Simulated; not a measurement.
# TaAu2, r2SCAN +U: a self-consistent calculation at fixed positions

Program: an electronic-structure code (development build), plane waves with its own PAW datasets. The cell is a known structure type with other elements put in, then strained and with its atoms displaced. It was generated, and needn't be a real material.

## Input

Lengths are in Å, energies in eV and positions fractional. Keys for the starting density, mixing and convergence are left out.

```yaml
crystal:
  lattice:
    - [0.003529, 2.81374, 2.770272]
    - [2.753925, 0.017591, 2.75621]
    - [2.857236, 2.902989, -0.08572]
  atoms:
    - { symbol: Ta, position: [0.995605, 0.010377, 0.975959] }
    - { symbol: Au, position: [0.262755, 0.23136, 0.255268] }
    - { symbol: Au, position: [0.735508, 0.746518, 0.755755] }
kpoints:
  mp_grid: { grid: [6, 6, 5], shift: [0.0, 0.0, 0.5] }
magnetization:
  spin_polarized: false
scf:
  occupations: { method: fermi_dirac }
  lower_state_search: "off"
hamiltonian:
  pseudopotentials: { kind: paw }
  xc: r2scan
  hubbard:
    projectors: all-electron-ortho-atomic
    sites: [{ species: Au, l: d, u_eff: 6.55 }]
basis:
  ecutwfc: 500
```

## Result

- Free energy: -36262.4742 eV per cell, -12087.4914 eV per atom (its zero depends on the PAW datasets)
- Energy extrapolated to zero smearing: -36262.4435 eV per cell
- Valence electrons: 51
- k-points at the start of the run: 92
- Spin: not polarised

Electrons near each atom are the smooth valence density's integral over a sphere (radii in Å: Ta 1.40, Au 1.40). The spheres may overlap, only waves up to 11 Å⁻¹ are summed, and the values aren't ionic charges.

| Atom | Electrons |
|---|---|
| Ta 1 | 12.29 |
| Au 2 | 18.79 |
| Au 3 | 18.82 |

Eigenvalues of the Hubbard occupation matrices (for one spin):

- Au 2 5d: 0.95 0.95 0.95 0.96 0.97
- Au 3 5d: 0.94 0.95 0.95 0.96 0.97

Long-wave Fourier components of the smooth valence density, as its integral over the cell times exp(-iG·r), in electrons:

| h k l | d, Å | Re | Im |
|---|---|---|---|
| 0 0 1 | 3.363 | 7.39 | 1.12 |
| 1 1 1 | 3.229 | 7.98 | 0.85 |
| 1 0 0 | 3.225 | 4.97 | 0.18 |
| 0 1 0 | 3.202 | 8.22 | -0.39 |
| 1 0 1 | 2.847 | -16.2 | 1.78 |
| 1 1 0 | 2.804 | -15.9 | -1.89 |
| 0 1 1 | 2.801 | -16.0 | -0.24 |
| 1 1 2 | 2.035 | 18.1 | 1.03 |
| 0 1 -1 | 2.023 | 17.8 | 0.73 |
| 1 0 -1 | 2.017 | 17.8 | 0.14 |
| 2 1 1 | 1.974 | 17.1 | 1.10 |
| 1 -1 0 | 1.961 | 16.9 | -0.56 |
| 1 2 1 | 1.948 | 16.7 | 1.64 |
| 1 0 2 | 1.748 | 3.25 | 0.76 |

This state isn't known to be the ground state.
